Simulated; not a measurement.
# Ag3Cd3, PBEsol: a self-consistent calculation at fixed positions

Program: an electronic-structure code (development build), plane waves with its own PAW datasets. The cell is a slab in vacuum. It was generated, and needn't be a real material.

## Input

Lengths are in Å, energies in eV and positions fractional. Keys for the starting density, mixing and convergence are left out.

```yaml
crystal:
  lattice:
    - [3.284004, 0.0, 0.0]
    - [-0.03947, -3.223504, 0.0]
    - [0.0, 0.0, 25.17069597]
  atoms:
    - { symbol: Ag, position: [0.022395, 0.011181, 0.40319518] }
    - { symbol: Ag, position: [0.979349, 0.033171, 0.53699708] }
    - { symbol: Ag, position: [0.963826, 0.043802, 0.66230572] }
    - { symbol: Cd, position: [0.504311, 0.505584, 0.33769428] }
    - { symbol: Cd, position: [0.490269, 0.526379, 0.46953304] }
    - { symbol: Cd, position: [0.439567, 0.51548, 0.60252785] }
kpoints:
  mp_grid: { grid: [6, 6, 1], shift: [0.5, 0.5, 0.0] }
magnetization:
  spin_polarized: false
scf:
  occupations: { method: fermi_dirac, width: 0.0132 }
  lower_state_search: "off"
hamiltonian:
  pseudopotentials: { kind: paw }
  xc: pbesol
efield:
  axis: 3
  dipole_correction: true
basis:
  ecutwfc: 420
```

## Result

- Free energy: -47117.9402 eV per cell, -7852.9900 eV per atom (its zero depends on the PAW datasets)
- Energy extrapolated to zero smearing: -47117.9400 eV per cell
- Valence electrons: 117
- k-points at the start of the run: 18
- Spin: not polarised

Electrons near each atom are the smooth valence density's integral over a sphere (radii in Å: Ag 1.40, Cd 1.40). The spheres may overlap, only waves up to 11 Å⁻¹ are summed, and the values aren't ionic charges.

| Atom | Electrons |
|---|---|
| Ag 1 | 18.15 |
| Ag 2 | 18.15 |
| Ag 3 | 18.03 |
| Cd 4 | 18.70 |
| Cd 5 | 18.84 |
| Cd 6 | 18.92 |

Long-wave Fourier components of the smooth valence density, as its integral over the cell times exp(-iG·r), in electrons:

| h k l | d, Å | Re | Im |
|---|---|---|---|
| 0 0 1 | 25.171 | -89.5 | 0.87 |
| 0 0 2 | 12.585 | 29.3 | -1.51 |
| 0 0 3 | 8.390 | 18.3 | 1.47 |
| 0 0 4 | 6.293 | -25.9 | -0.45 |
| 0 0 5 | 5.034 | 4.38 | -1.27 |
| 0 0 6 | 4.195 | 14.8 | 2.76 |
| 0 0 7 | 3.596 | -12.6 | -3.03 |
| 1 0 0 | 3.284 | -1.99 | -2.92 |
| 1 0 1 | 3.256 | 0.58 | 16.5 |
| 1 0 -1 | 3.256 | 1.98 | -10.2 |
| 0 1 0 | 3.224 | -3.01 | -3.09 |
| 0 1 1 | 3.197 | 5.23 | 14.0 |
| 0 1 -1 | 3.197 | -1.14 | -10.6 |
| 1 0 2 | 3.177 | 0.27 | -13.1 |

This state isn't known to be the ground state.
